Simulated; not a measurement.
# Rb2Pa2F12, r2SCAN: a self-consistent calculation at fixed positions

Program: an electronic-structure code (development build), plane waves with its own PAW datasets. The cell is disordered. It was generated, and needn't be a real material.

## Input

Lengths are in Å, energies in eV and positions fractional. Keys for the starting density, mixing and convergence are left out.

```yaml
crystal:
  lattice:
    - [6.269978, 0.902142, 0.644143]
    - [0.592645, 6.898292, -0.178597]
    - [-0.560493, -1.90583, 7.005329]
  atoms:
    - { symbol: Rb, position: [0.722688, 0.103317, 0.558147] }
    - { symbol: Rb, position: [0.162118, 0.353505, 0.426667] }
    - { symbol: Pa, position: [0.261725, 0.036538, 0.795739] }
    - { symbol: Pa, position: [0.095022, 0.804208, 0.1253] }
    - { symbol: F, position: [0.539468, 0.261252, 0.010432] }
    - { symbol: F, position: [0.600608, 0.649738, 0.781334] }
    - { symbol: F, position: [0.45565, 0.629705, 0.560749] }
    - { symbol: F, position: [0.752968, 0.443549, 0.15397] }
    - { symbol: F, position: [0.042309, 0.421319, 0.072215] }
    - { symbol: F, position: [0.862638, 0.343837, 0.904664] }
    - { symbol: F, position: [0.942011, 0.197484, 0.080295] }
    - { symbol: F, position: [0.107054, 0.782921, 0.491729] }
    - { symbol: F, position: [0.956659, 0.697362, 0.755158] }
    - { symbol: F, position: [0.752729, 0.678129, 0.577868] }
    - { symbol: F, position: [0.584302, 0.488646, 0.944251] }
    - { symbol: F, position: [0.520738, 0.601115, 0.309775] }
kpoints:
  mp_grid: { grid: [3, 3, 3], shift: [0.5, 0.5, 0.0] }
magnetization:
  spin_polarized: false
scf:
  occupations: { method: gaussian, width: 0.251 }
  lower_state_search: "off"
hamiltonian:
  pseudopotentials: { kind: paw }
  xc: r2scan
basis:
  ecutwfc: 500
```

## Result

- Free energy: -43562.9362 eV per cell, -2722.6835 eV per atom (its zero depends on the PAW datasets)
- Energy extrapolated to zero smearing: -43562.6281 eV per cell
- Valence electrons: 128
- k-points at the start of the run: 14
- Spin: not polarised

Electrons near each atom are the smooth valence density's integral over a sphere (radii in Å: Rb 1.40, Pa 1.40, F 0.96). The spheres may overlap, only waves up to 11 Å⁻¹ are summed, and the values aren't ionic charges.

| Atom | Electrons |
|---|---|
| Rb 1 | 7.46 |
| Rb 2 | 7.46 |
| Pa 3 | 9.39 |
| Pa 4 | 9.41 |
| F 5 | 6.60 |
| F 6 | 6.52 |
| F 7 | 6.61 |
| F 8 | 6.57 |
| F 9 | 6.72 |
| F 10 | 6.69 |
| F 11 | 6.69 |
| F 12 | 6.66 |
| F 13 | 6.61 |
| F 14 | 6.60 |
| F 15 | 6.54 |
| F 16 | 6.52 |

Long-wave Fourier components of the smooth valence density, as the integral over the cell of the density times exp(-iG·r), in electrons:

| h k l | d, Å | Re | Im |
|---|---|---|---|
| 0 0 1 | 6.954 | 11.0 | 8.36 |
| 0 1 0 | 6.449 | -24.5 | 5.58 |
| 1 0 0 | 6.199 | 8.13 | 10.5 |
| 0 1 -1 | 5.633 | 2.09 | -31.7 |
| 1 1 0 | 5.086 | 16.1 | -19.6 |
| 1 0 1 | 4.754 | 2.02 | -0.75 |
| 1 1 -1 | 4.537 | 2.84 | -3.25 |
| 1 0 -1 | 4.510 | 12.8 | 13.7 |
| 0 1 1 | 4.155 | -15.7 | -17.3 |
| 1 -1 0 | 4.033 | 4.62 | -13.0 |
| 1 -1 1 | 3.878 | -1.88 | -9.14 |
| 1 1 1 | 3.778 | 10.6 | -21.0 |
| 0 1 -2 | 3.528 | -8.92 | -13.0 |
| 0 0 2 | 3.477 | 16.8 | -10.1 |

This state isn't known to be the ground state.
